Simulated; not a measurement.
# Sc2Pb4, a composed functional: a self-consistent calculation at fixed positions

Program: an electronic-structure code (development build), plane waves with its own PAW datasets. The cell is a known structure type with other elements put in, at an estimated volume. It was generated, and needn't be a real material.

## Input

Lengths are in Å, energies in eV and positions fractional. Keys for the starting density, mixing and convergence are left out.

```yaml
crystal:
  lattice:
    - [0.0, 4.4005, 4.4005]
    - [4.4005, 0.0, 4.4005]
    - [4.4005, 4.4005, 0.0]
  atoms:
    - { symbol: Sc, position: [0.0, 0.0, 0.0] }
    - { symbol: Sc, position: [0.25, 0.25, 0.25] }
    - { symbol: Pb, position: [0.625, 0.625, 0.625] }
    - { symbol: Pb, position: [0.125, 0.625, 0.625] }
    - { symbol: Pb, position: [0.625, 0.625, 0.125] }
    - { symbol: Pb, position: [0.625, 0.125, 0.625] }
kpoints:
  mp_grid: { grid: [4, 4, 4], shift: [0.0, 0.0, 0.0] }
magnetization:
  spin_polarized: false
scf:
  occupations: { method: methfessel_paxton, width: 0.0224 }
  lower_state_search: "off"
hamiltonian:
  pseudopotentials: { kind: paw }
  xc: { exchange: { b88: 0.48, rpbe: 0.52 }, correlation: lda }
basis:
  ecutwfc: 420
```

## Result

- Free energy: -52452.3622 eV per cell, -8742.0604 eV per atom (its zero depends on the PAW datasets)
- Energy extrapolated to zero smearing: -52452.3620 eV per cell
- Valence electrons: 78
- k-points at the start of the run: 8
- Spin: not polarised

Electrons near each atom are the smooth valence density's integral over a sphere (radii in Å: Sc 1.40, Pb 1.40). The spheres may overlap, only waves up to 11 Å⁻¹ are summed, and the values aren't ionic charges.

| Atom | Electrons |
|---|---|
| Sc 1 | 9.31 |
| Sc 2 | 9.31 |
| Pb 3 | 12.17 |
| Pb 4 | 12.17 |
| Pb 5 | 12.17 |
| Pb 6 | 12.17 |

Long-wave Fourier components of the smooth valence density, as its integral over the cell times exp(-iG·r), in electrons:

| h k l | d, Å | Re | Im |
|---|---|---|---|
| 0 0 1 | 5.081 | -6.84 | 6.84 |
| 0 1 0 | 5.081 | -6.84 | 6.84 |
| 1 0 0 | 5.081 | -6.84 | 6.84 |
| 1 1 1 | 5.081 | -6.84 | -6.84 |
| 0 1 -1 | 3.112 | 12.8 | 0.00 |
| 1 0 -1 | 3.112 | 12.8 | 0.00 |
| 1 1 2 | 3.112 | 12.8 | 0.00 |
| 1 2 1 | 3.112 | 12.8 | 0.00 |
| 1 -1 0 | 3.112 | 12.8 | 0.00 |
| 2 1 1 | 3.112 | 12.8 | 0.00 |
| 0 1 2 | 2.654 | 14.9 | 14.9 |
| 0 2 1 | 2.654 | 14.9 | 14.9 |
| 1 0 2 | 2.654 | 14.9 | 14.9 |
| 1 1 -1 | 2.654 | 14.9 | -14.9 |

This state isn't known to be the ground state.
